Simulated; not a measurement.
# La2Si4Nb2O2, a composed functional: a self-consistent calculation at fixed positions

Program: an electronic-structure code (development build), plane waves with its own PAW datasets. The cell is a known structure type with other elements put in, at an estimated volume. It was generated, and needn't be a real material.

## Input

Lengths are in Å, energies in eV and positions fractional. Keys for the starting density, mixing and convergence are left out.

```yaml
crystal:
  lattice:
    - [0.0, 3.682721, 0.0]
    - [5.55005, -1.84136, 0.0]
    - [0.026755, 0.0, -7.995561]
  atoms:
    - { symbol: La, position: [0.23032, 0.46064, 0.80207] }
    - { symbol: La, position: [0.76968, 0.53936, 0.19793] }
    - { symbol: Si, position: [0.95307, 0.90614, 0.80056] }
    - { symbol: Si, position: [0.04693, 0.09386, 0.19944] }
    - { symbol: Si, position: [0.64068, 0.28136, 0.53517] }
    - { symbol: Si, position: [0.35932, 0.71864, 0.46483] }
    - { symbol: Nb, position: [0.5, 0.0, 0.0] }
    - { symbol: Nb, position: [0.0, 0.0, 0.5] }
    - { symbol: O, position: [0.6629, 0.3258, 0.9418] }
    - { symbol: O, position: [0.3371, 0.6742, 0.0582] }
kpoints:
  mp_grid: { grid: [3, 2, 1], shift: [0, 0, 0] }
magnetization:
  spin_polarized: false
scf:
  occupations: { method: fermi_dirac, width: 0.0142 }
hamiltonian:
  pseudopotentials: { kind: paw }
  xc: { preset: r2scan0, exx: 0.081 }
basis:
  ecutwfc: 500
```

## Result

The hybrid ran on the mesh above. Its free energy and density were then corrected to a 5×3×3 mesh, by adding the change that an r2SCAN run showed between the two meshes.

- Free energy: -25351.6252 eV per cell, -2535.1625 eV per atom (its zero depends on the PAW datasets)
- Valence electrons: 76
- k-points at the start of the run: 4
- Spin: not polarised

Electrons near each atom are the smooth valence density's integral over a sphere (radii in Å: La 1.40, Si 1.40, Nb 1.40, O 0.95). The spheres may overlap, only waves up to 11 Å⁻¹ are summed, and the values aren't ionic charges.

| Atom | Electrons |
|---|---|
| La 1 | 8.46 |
| La 2 | 8.46 |
| Si 3 | 3.67 |
| Si 4 | 3.67 |
| Si 5 | 3.51 |
| Si 6 | 3.51 |
| Nb 7 | 12.26 |
| Nb 8 | 11.82 |
| O 9 | 5.93 |
| O 10 | 5.93 |

Long-wave Fourier components of the smooth valence density, as its integral over the cell times exp(-iG·r), in electrons:

| h k l | d, Å | Re | Im |
|---|---|---|---|
| 0 0 1 | 7.996 | 12.2 | 0.00 |
| 0 1 0 | 5.550 | 4.33 | 0.00 |
| 0 1 1 | 4.566 | -1.71 | 0.00 |
| 0 1 -1 | 4.552 | -11.8 | 0.00 |
| 0 0 2 | 3.998 | 15.9 | 0.00 |
| 1 0 0 | 3.495 | -2.63 | 0.00 |
| 1 -1 0 | 3.495 | -2.61 | 0.00 |
| 0 1 2 | 3.249 | 21.0 | 0.00 |
| 0 1 -2 | 3.239 | 11.5 | 0.00 |
| 1 -1 -1 | 3.204 | -11.9 | 0.00 |
| 1 0 1 | 3.204 | -11.9 | 0.00 |
| 1 -1 1 | 3.201 | -20.7 | 0.00 |
| 1 0 -1 | 3.201 | -20.7 | 0.00 |
| 0 2 0 | 2.775 | 12.7 | 0.00 |

This state isn't known to be the ground state.
